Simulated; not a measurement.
# Y3Ag3Mg3, r2SCAN: a self-consistent calculation at fixed positions

Program: an electronic-structure code (development build), plane waves with its own PAW datasets. The cell is a crystal's, with a point defect. It was generated, and needn't be a real material.

## Input

Lengths are in Å, energies in eV and positions fractional. Keys for the starting density, mixing and convergence are left out.

```yaml
crystal:
  lattice:
    - [3.84241, 6.617655, 0.052624]
    - [-3.902101, 6.652118, 0.0119]
    - [0.021997, 0.020121, 4.1428]
  atoms:
    - { symbol: "Y", position: [0.600298, 0.395201, 0.509816] }
    - { symbol: "Y", position: [0.395996, 0.008864, 0.494144] }
    - { symbol: "Y", position: [0.011697, 0.586849, 0.515546] }
    - { symbol: Ag, position: [0.321564, 0.341406, 0.99809] }
    - { symbol: Ag, position: [0.66936, 0.664287, 0.009007] }
    - { symbol: Mg, position: [0.993642, 0.992579, 0.496969] }
    - { symbol: Ag, position: [0.264106, 0.750592, 0.012061] }
    - { symbol: Mg, position: [0.757994, 0.991989, 0.996204] }
    - { symbol: Mg, position: [0.002288, 0.243561, 0.998294] }
kpoints:
  mp_grid: { grid: [3, 3, 4], shift: [0.0, 0.5, 0.0] }
magnetization:
  spin_polarized: false
scf:
  occupations: { method: fermi_dirac, width: 0.0193 }
  lower_state_search: "off"
hamiltonian:
  pseudopotentials: { kind: paw }
  xc: r2scan
basis:
  ecutwfc: 500
```

## Result

- Free energy: -40171.8535 eV per cell, -4463.5393 eV per atom (its zero depends on the PAW datasets)
- Energy extrapolated to zero smearing: -40171.8486 eV per cell
- Valence electrons: 120
- k-points at the start of the run: 19
- Spin: not polarised

Electrons near each atom are the smooth valence density's integral over a sphere (radii in Å: Y 1.40, Ag 1.40, Mg 1.40). The spheres may overlap, only waves up to 11 Å⁻¹ are summed, and the values aren't ionic charges.

| Atom | Electrons |
|---|---|
| Y 1 | 8.72 |
| Y 2 | 8.71 |
| Y 3 | 8.74 |
| Ag 4 | 18.18 |
| Ag 5 | 18.14 |
| Mg 6 | 9.13 |
| Ag 7 | 18.07 |
| Mg 8 | 8.99 |
| Mg 9 | 8.99 |

Long-wave Fourier components of the smooth valence density, as the integral over the cell of the density times exp(-iG·r), in electrons:

| h k l | d, Å | Re | Im |
|---|---|---|---|
| 0 1 0 | 6.715 | -5.61 | 8.11 |
| 1 0 0 | 6.662 | -4.32 | -9.25 |
| 1 1 0 | 6.634 | 3.02 | -0.58 |
| 0 0 1 | 4.143 | 32.6 | -0.84 |
| 1 -1 0 | 3.872 | 14.6 | 4.59 |
| 1 2 0 | 3.856 | 22.2 | 9.15 |
| 2 1 0 | 3.826 | 18.2 | -5.60 |
| 1 0 1 | 3.540 | -10.8 | -5.81 |
| 0 1 -1 | 3.532 | -12.4 | 8.31 |
| 1 1 1 | 3.529 | -5.35 | -3.19 |
| 0 1 1 | 3.519 | -8.63 | 6.93 |
| 1 1 -1 | 3.498 | -2.36 | -1.54 |
| 1 0 -1 | 3.496 | -9.29 | -7.39 |
| 0 2 0 | 3.357 | -8.41 | 1.18 |

This state isn't known to be the ground state.
